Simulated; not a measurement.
# Ga2Y2Rh2, LDA: a self-consistent calculation at fixed positions

Program: an electronic-structure code (development build), plane waves with its own PAW datasets. The cell is a known structure type with other elements put in, then strained and with its atoms displaced. It was generated, and needn't be a real material.

## Input

Lengths are in Å, energies in eV and positions fractional. Keys for the starting density, mixing and convergence are left out.

```yaml
crystal:
  lattice:
    - [2.125022, 3.513278, 0.066296]
    - [-2.174561, 3.541879, -0.041494]
    - [0.171436, 0.022774, 6.717329]
  atoms:
    - { symbol: Ga, position: [0.665326, 0.657023, 0.460636] }
    - { symbol: Ga, position: [0.317981, 0.332148, 0.97086] }
    - { symbol: "Y", position: [0.009154, 0.972889, 0.240534] }
    - { symbol: "Y", position: [0.986888, 0.012621, 0.752475] }
    - { symbol: Rh, position: [0.691662, 0.646495, 0.056249] }
    - { symbol: Rh, position: [0.333497, 0.311922, 0.569652] }
kpoints:
  mp_grid: { grid: [5, 5, 3], shift: [0.5, 0.0, 0.0] }
magnetization:
  spin_polarized: false
scf:
  occupations: { method: fermi_dirac }
  lower_state_search: "off"
hamiltonian:
  pseudopotentials: { kind: paw }
  xc: lda
basis:
  ecutwfc: 420
```

## Result

- Free energy: -27466.4441 eV per cell, -4577.7407 eV per atom (its zero depends on the PAW datasets)
- Energy extrapolated to zero smearing: -27466.3778 eV per cell
- Valence electrons: 82
- k-points at the start of the run: 38
- Spin: not polarised

Electrons near each atom are the smooth valence density's integral over a sphere (radii in Å: Ga 1.40, Y 1.40, Rh 1.40). The spheres may overlap, only waves up to 11 Å⁻¹ are summed, and the values aren't ionic charges.

| Atom | Electrons |
|---|---|
| Ga 1 | 12.45 |
| Ga 2 | 12.61 |
| Y 3 | 9.20 |
| Y 4 | 9.24 |
| Rh 5 | 16.64 |
| Rh 6 | 16.57 |

Long-wave Fourier components of the smooth valence density, as its integral over the cell times exp(-iG·r), in electrons:

| h k l | d, Å | Re | Im |
|---|---|---|---|
| 0 0 1 | 6.711 | 1.37 | 0.47 |
| 0 1 0 | 3.692 | -9.85 | -1.40 |
| 1 0 0 | 3.646 | -6.96 | 0.52 |
| 1 1 0 | 3.527 | -11.5 | -0.86 |
| 0 0 2 | 3.355 | 22.0 | -9.16 |
| 0 1 -1 | 3.290 | -14.4 | 1.33 |
| 1 0 1 | 3.269 | 13.4 | 2.00 |
| 0 1 1 | 3.182 | 10.7 | 3.32 |
| 1 0 -1 | 3.143 | -7.93 | 2.91 |
| 1 1 1 | 3.132 | -10.2 | -2.09 |
| 1 1 -1 | 3.113 | 9.47 | -0.46 |
| 0 1 -2 | 2.534 | -20.2 | -3.19 |
| 1 0 2 | 2.529 | -21.8 | 2.58 |
| 1 1 2 | 2.440 | -20.7 | 1.41 |

This state isn't known to be the ground state.
